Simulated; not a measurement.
# P8Hg6, PBE: a self-consistent calculation at fixed positions

Program: an electronic-structure code (development build), plane waves with its own PAW datasets. The cell is a known structure type with other elements put in, at an estimated volume. It was generated, and needn't be a real material.

## Input

Lengths are in Å, energies in eV and positions fractional. Keys for the starting density, mixing and convergence are left out.

```yaml
crystal:
  lattice:
    - [-4.158507, 4.158507, 4.158507]
    - [4.158507, -4.158507, 4.158507]
    - [4.158507, 4.158507, -4.158507]
  atoms:
    - { symbol: P, position: [0.166, 0.166, 0.166] }
    - { symbol: P, position: [0.834, 0.5, 0.0] }
    - { symbol: P, position: [0.5, 0.0, 0.334] }
    - { symbol: P, position: [0.0, 0.834, 0.5] }
    - { symbol: P, position: [0.334, 0.5, 0.0] }
    - { symbol: P, position: [0.666, 0.666, 0.666] }
    - { symbol: P, position: [0.0, 0.334, 0.5] }
    - { symbol: P, position: [0.5, 0.0, 0.834] }
    - { symbol: Hg, position: [0.25, 0.625, 0.375] }
    - { symbol: Hg, position: [0.375, 0.25, 0.625] }
    - { symbol: Hg, position: [0.75, 0.875, 0.125] }
    - { symbol: Hg, position: [0.125, 0.75, 0.875] }
    - { symbol: Hg, position: [0.625, 0.375, 0.25] }
    - { symbol: Hg, position: [0.875, 0.125, 0.75] }
kpoints:
  mp_grid: { grid: [3, 3, 3], shift: [0.0, 0.0, 0.0] }
magnetization:
  spin_polarized: false
scf:
  occupations: { method: gaussian, width: 0.0328 }
  lower_state_search: "off"
hamiltonian:
  pseudopotentials: { kind: paw }
  xc: pbe
basis:
  ecutwfc: 420
```

## Result

- Free energy: -88915.9658 eV per cell, -6351.1404 eV per atom (its zero depends on the PAW datasets)
- Energy extrapolated to zero smearing: -88915.9575 eV per cell
- Valence electrons: 160
- k-points at the start of the run: 4
- Spin: not polarised

Electrons near each atom are the smooth valence density's integral over a sphere (radii in Å: P 1.39, Hg 1.40). The spheres may overlap, only waves up to 11 Å⁻¹ are summed, and the values aren't ionic charges.

| Atom | Electrons |
|---|---|
| P 1 | 4.07 |
| P 2 | 4.07 |
| P 3 | 4.07 |
| P 4 | 4.07 |
| P 5 | 4.07 |
| P 6 | 4.07 |
| P 7 | 4.07 |
| P 8 | 4.07 |
| Hg 9 | 18.55 |
| Hg 10 | 18.55 |
| Hg 11 | 18.55 |
| Hg 12 | 18.55 |
| Hg 13 | 18.55 |
| Hg 14 | 18.55 |

Long-wave Fourier components of the smooth valence density, as its integral over the cell times exp(-iG·r), in electrons:

| h k l | d, Å | Re | Im |
|---|---|---|---|
| 0 1 1 | 3.395 | 20.9 | 35.0 |
| 0 1 -2 | 3.395 | 20.9 | 35.0 |
| 0 2 -1 | 3.395 | -20.9 | 35.0 |
| 1 0 1 | 3.395 | 20.9 | 35.0 |
| 1 0 -2 | 3.395 | -20.9 | -35.0 |
| 1 1 0 | 3.395 | 20.9 | 35.0 |
| 1 1 -2 | 3.395 | -20.9 | -35.0 |
| 1 -2 0 | 3.395 | 20.9 | 35.0 |
| 1 -2 1 | 3.395 | -20.9 | -35.0 |
| 2 0 -1 | 3.395 | 20.9 | -35.0 |
| 2 -1 0 | 3.395 | -20.9 | 35.0 |
| 2 -1 -1 | 3.395 | -20.9 | 35.0 |
| 0 0 2 | 2.941 | -21.3 | 0.00 |
| 0 2 0 | 2.941 | -21.3 | 0.00 |

This state isn't known to be the ground state.
